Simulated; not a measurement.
# LiCl, a composed functional: a self-consistent calculation at fixed positions

Program: an electronic-structure code (development build), plane waves with its own PAW datasets. The cell is a known structure type with other elements put in, at an estimated volume, with no exact symmetry. It was generated, and needn't be a real material.

## Input

Lengths are in Å, energies in eV and positions fractional. Keys for the starting density, mixing and convergence are left out.

```yaml
crystal:
  lattice:
    - [0.00462191, 2.41786767, 2.37827485]
    - [2.41806312, 0.01257138, 2.37032437]
    - [2.43219109, 2.42404617, -0.00155759]
  atoms:
    - { symbol: Li, position: [0.995762, 0.988107, 0.020472] }
    - { symbol: Cl, position: [0.472891, 0.512728, 0.475275] }
kpoints:
  mp_grid: { grid: [6, 6, 6], shift: [0.5, 0.0, 0.5] }
magnetization:
  spin_polarized: false
scf:
  occupations: { method: cold, width: 0.0104 }
  lower_state_search: "off"
hamiltonian:
  pseudopotentials: { kind: paw }
  xc: { exchange: { rpw86: 0.12, pbe: 0.88 }, correlation: pbe }
basis:
  ecutwfc: 420
```

## Result

- Free energy: -1289.6728 eV per cell, -644.8364 eV per atom (its zero depends on the PAW datasets)
- Energy extrapolated to zero smearing: -1289.6728 eV per cell
- Valence electrons: 10
- k-points at the start of the run: 108
- Spin: not polarised

Electrons near each atom are the smooth valence density's integral over a sphere (radii in Å: Li 1.40, Cl 1.28). The spheres may overlap, only waves up to 11 Å⁻¹ are summed, and the values aren't ionic charges.

| Atom | Electrons |
|---|---|
| Li 1 | 3.13 |
| Cl 2 | 6.35 |

Long-wave Fourier components of the smooth valence density, as its integral over the cell times exp(-iG·r), in electrons:

| h k l | d, Å | Re | Im |
|---|---|---|---|
| 0 0 1 | 2.784 | -1.37 | -0.74 |
| 1 1 1 | 2.782 | -1.30 | -0.84 |
| 1 0 0 | 2.775 | -1.34 | -0.50 |
| 0 1 0 | 2.763 | -1.36 | 0.40 |
| 0 1 1 | 2.423 | 4.07 | 0.09 |
| 1 0 1 | 2.415 | 3.92 | 0.59 |
| 1 1 0 | 2.375 | 3.93 | 0.37 |
| 1 1 2 | 1.717 | 1.98 | 0.06 |
| 1 -1 0 | 1.704 | 1.99 | 0.10 |
| 1 0 -1 | 1.699 | 1.99 | 0.22 |
| 2 1 1 | 1.696 | 1.93 | 0.26 |
| 1 2 1 | 1.693 | 1.97 | 0.17 |
| 0 1 -1 | 1.691 | 1.93 | 0.12 |
| 0 1 2 | 1.462 | 1.04 | -0.26 |

This state isn't known to be the ground state.
